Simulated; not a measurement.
# Ba2Cd2Sb2F2, LDA: a self-consistent calculation at fixed positions

Program: an electronic-structure code (development build), plane waves with its own PAW datasets. The cell is strained, with displaced atoms. It was generated, and needn't be a real material.

## Input

Lengths are in Å, energies in eV and positions fractional. Keys for the starting density, mixing and convergence are left out.

```yaml
crystal:
  lattice:
    - [4.671353, 0.012534, -0.012594]
    - [0.012534, 4.645167, 0.001741]
    - [-0.026787, 0.003702, 9.905099]
  atoms:
    - { symbol: Ba, position: [0.240552, 0.229052, 0.355188] }
    - { symbol: Ba, position: [0.728073, 0.751747, 0.622426] }
    - { symbol: Cd, position: [0.234171, 0.753012, 0.0088] }
    - { symbol: Cd, position: [0.745598, 0.254109, 0.007206] }
    - { symbol: Sb, position: [0.231173, 0.246714, 0.824502] }
    - { symbol: Sb, position: [0.749573, 0.756193, 0.178456] }
    - { symbol: F, position: [0.246712, 0.737914, 0.504292] }
    - { symbol: F, position: [0.739487, 0.249442, 0.49522] }
kpoints:
  mp_grid: { grid: [4, 4, 2], shift: [0.0, 0.0, 0.0] }
magnetization:
  spin_polarized: false
scf:
  occupations: { method: fermi_dirac, width: 0.0915 }
  lower_state_search: "off"
hamiltonian:
  pseudopotentials: { kind: paw }
  xc: lda
basis:
  ecutwfc: 420
```

## Result

- Free energy: -42062.7989 eV per cell, -5257.8499 eV per atom (its zero depends on the PAW datasets)
- Energy extrapolated to zero smearing: -42062.7862 eV per cell
- Valence electrons: 104
- k-points at the start of the run: 20
- Spin: not polarised

Electrons near each atom are the smooth valence density's integral over a sphere (radii in Å: Ba 1.40, Cd 1.40, Sb 1.40, F 0.96). The spheres may overlap, only waves up to 11 Å⁻¹ are summed, and the values aren't ionic charges.

| Atom | Electrons |
|---|---|
| Ba 1 | 7.32 |
| Ba 2 | 7.33 |
| Cd 3 | 18.75 |
| Cd 4 | 18.75 |
| Sb 5 | 13.16 |
| Sb 6 | 13.22 |
| F 7 | 6.67 |
| F 8 | 6.67 |

Long-wave Fourier components of the smooth valence density, as its integral over the cell times exp(-iG·r), in electrons:

| h k l | d, Å | Re | Im |
|---|---|---|---|
| 0 0 1 | 9.905 | 25.4 | -2.87 |
| 0 0 2 | 4.952 | 30.6 | -3.27 |
| 1 0 0 | 4.671 | 1.80 | 0.12 |
| 0 1 0 | 4.645 | 0.98 | 0.05 |
| 1 0 -1 | 4.234 | -9.93 | -1.01 |
| 1 0 1 | 4.216 | 14.7 | -0.24 |
| 0 1 1 | 4.207 | 12.1 | -1.53 |
| 0 1 -1 | 4.204 | -11.8 | -0.07 |
| 1 0 -2 | 3.407 | -22.9 | -0.71 |
| 0 1 2 | 3.389 | 23.7 | 1.20 |
| 1 0 2 | 3.389 | 22.7 | 2.52 |
| 0 1 -2 | 3.387 | -25.7 | 0.44 |
| 1 1 0 | 3.303 | 13.0 | -0.11 |
| 0 0 3 | 3.302 | 4.31 | -2.42 |

This state isn't known to be the ground state.
